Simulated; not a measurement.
# VC, PBE: a self-consistent calculation at fixed positions

Program: an electronic-structure code (development build), plane waves with its own PAW datasets. The cell is a known structure type with other elements put in, at an estimated volume. It was generated, and needn't be a real material.

## Input

Lengths are in Å, energies in eV and positions fractional. Keys for the starting density, mixing and convergence are left out.

```yaml
crystal:
  lattice:
    - [0.0, 2.103499, 2.103499]
    - [2.103499, 0.0, 2.103499]
    - [2.103499, 2.103499, 0.0]
  atoms:
    - { symbol: V, position: [0.0, 0.0, 0.0] }
    - { symbol: C, position: [0.5, 0.5, 0.5] }
kpoints:
  mp_grid: { grid: [7, 7, 7], shift: [0.0, 0.0, 0.0] }
magnetization:
  spin_polarized: false
scf:
  occupations: { method: fermi_dirac, width: 0.0671 }
  lower_state_search: "off"
hamiltonian:
  pseudopotentials: { kind: paw }
  xc: pbe
basis:
  ecutwfc: 420
```

## Result

- Free energy: -3164.2008 eV per cell, -1582.1004 eV per atom (its zero depends on the PAW datasets)
- Energy extrapolated to zero smearing: -3164.1879 eV per cell
- Valence electrons: 17
- k-points at the start of the run: 20
- Spin: not polarised

Electrons near each atom are the smooth valence density's integral over a sphere (radii in Å: V 1.40, C 1.06). The spheres may overlap, only waves up to 11 Å⁻¹ are summed, and the values aren't ionic charges.

| Atom | Electrons |
|---|---|
| V 1 | 12.93 |
| C 2 | 3.96 |

Long-wave Fourier components of the smooth valence density, as its integral over the cell times exp(-iG·r), in electrons:

| h k l | d, Å | Re | Im |
|---|---|---|---|
| 0 0 1 | 2.429 | 5.16 | 0.00 |
| 0 1 0 | 2.429 | 5.16 | 0.00 |
| 1 0 0 | 2.429 | 5.16 | 0.00 |
| 1 1 1 | 2.429 | 5.16 | 0.00 |
| 0 1 1 | 2.103 | 7.35 | 0.00 |
| 1 0 1 | 2.103 | 7.35 | 0.00 |
| 1 1 0 | 2.103 | 7.35 | 0.00 |
| 0 1 -1 | 1.487 | 4.07 | 0.00 |
| 1 0 -1 | 1.487 | 4.07 | 0.00 |
| 1 1 2 | 1.487 | 4.07 | 0.00 |
| 1 2 1 | 1.487 | 4.07 | 0.00 |
| 1 -1 0 | 1.487 | 4.07 | 0.00 |
| 2 1 1 | 1.487 | 4.07 | 0.00 |
| 0 1 2 | 1.268 | 2.44 | 0.00 |

This state isn't known to be the ground state.
